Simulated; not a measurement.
# Yb2Au8, PBE: a self-consistent calculation at fixed positions

Program: an electronic-structure code (development build), plane waves with its own PAW datasets. The cell matches entry 1510541 of the Crystallography Open Database, at 1.011 times its volume per atom.

## Input

Lengths are in Å, energies in eV and positions fractional. Keys for the starting density, mixing and convergence are left out.

```yaml
crystal:
  lattice:
    - [-6.65186449, 6.65186449, 4.1428631]
    - [3.32593225, -3.32593225, 2.07143155]
    - [3.32593225, 3.32593225, -2.07143155]
  atoms:
    - { symbol: Yb, position: [0.0, 0.0, 0.0], spin: 1.0 }
    - { symbol: Yb, position: [0.5, 0.0, 0.0], spin: 1.0 }
    - { symbol: Au, position: [0.2, 0.2, 0.6], spin: 0.0 }
    - { symbol: Au, position: [0.7, 0.2, 0.6], spin: 0.0 }
    - { symbol: Au, position: [0.1, 0.6, 0.8], spin: 0.0 }
    - { symbol: Au, position: [0.6, 0.6, 0.8], spin: 0.0 }
    - { symbol: Au, position: [0.3, 0.8, 0.4], spin: 0.0 }
    - { symbol: Au, position: [0.8, 0.8, 0.4], spin: 0.0 }
    - { symbol: Au, position: [0.4, 0.4, 0.2], spin: 0.0 }
    - { symbol: Au, position: [0.9, 0.4, 0.2], spin: 0.0 }
kpoints:
  mp_grid: { grid: [3, 5, 4], shift: [0.5, 0.5, 0.5] }
magnetization:
  spin_polarized: true
scf:
  occupations: { method: fermi_dirac }
hamiltonian:
  pseudopotentials: { kind: paw }
  xc: pbe
basis:
  ecutwfc: 420
```

## Result

- Free energy: -132789.4728 eV per cell, -13278.9473 eV per atom (its zero depends on the PAW datasets)
- Energy extrapolated to zero smearing: -132789.2982 eV per cell
- Valence electrons: 200
- k-points at the start of the run: 30
- Spin: collinear
- Total spin moment of the cell: about 0.4 μB

Electrons near each atom are the smooth valence density's integral over a sphere (radii in Å: Yb 1.40, Au 1.40). The spheres may overlap, only waves up to 11 Å⁻¹ are summed, and the values aren't ionic charges. The spin moments are the program's own, from other spheres that don't overlap.

| Atom | Electrons | Spin moment, μB |
|---|---|---|
| Yb 1 | 22.20 | 0.19 |
| Yb 2 | 22.20 | 0.19 |
| Au 3 | 17.88 | 0.00 |
| Au 4 | 17.88 | 0.00 |
| Au 5 | 17.88 | 0.00 |
| Au 6 | 17.88 | 0.00 |
| Au 7 | 17.88 | 0.00 |
| Au 8 | 17.88 | 0.00 |
| Au 9 | 17.88 | 0.00 |
| Au 10 | 17.88 | 0.00 |

Long-wave Fourier components of the smooth valence density, as its integral over the cell times exp(-iG·r), in electrons:

| h k l | d, Å | Re | Im |
|---|---|---|---|
| 0 0 1 | 4.704 | 9.33 | 0.00 |
| 2 -1 0 | 4.704 | 9.33 | 0.00 |
| 0 1 0 | 3.517 | 9.23 | 0.00 |
| 0 1 -1 | 3.517 | 9.23 | 0.00 |
| 2 0 -1 | 3.517 | 9.23 | 0.00 |
| 2 0 0 | 3.517 | 9.23 | 0.00 |
| 2 -1 -1 | 3.326 | 9.21 | 0.00 |
| 2 -1 1 | 3.326 | 9.20 | 0.00 |
| 2 -2 0 | 2.416 | 103 | 0.00 |
| 0 1 1 | 2.416 | 9.71 | 0.00 |
| 2 -2 1 | 2.416 | 9.70 | 0.00 |
| 0 1 -2 | 2.416 | 103 | 0.00 |
| 2 0 -2 | 2.416 | 9.71 | 0.00 |
| 2 0 1 | 2.416 | 103 | 0.00 |

This state isn't known to be the ground state.
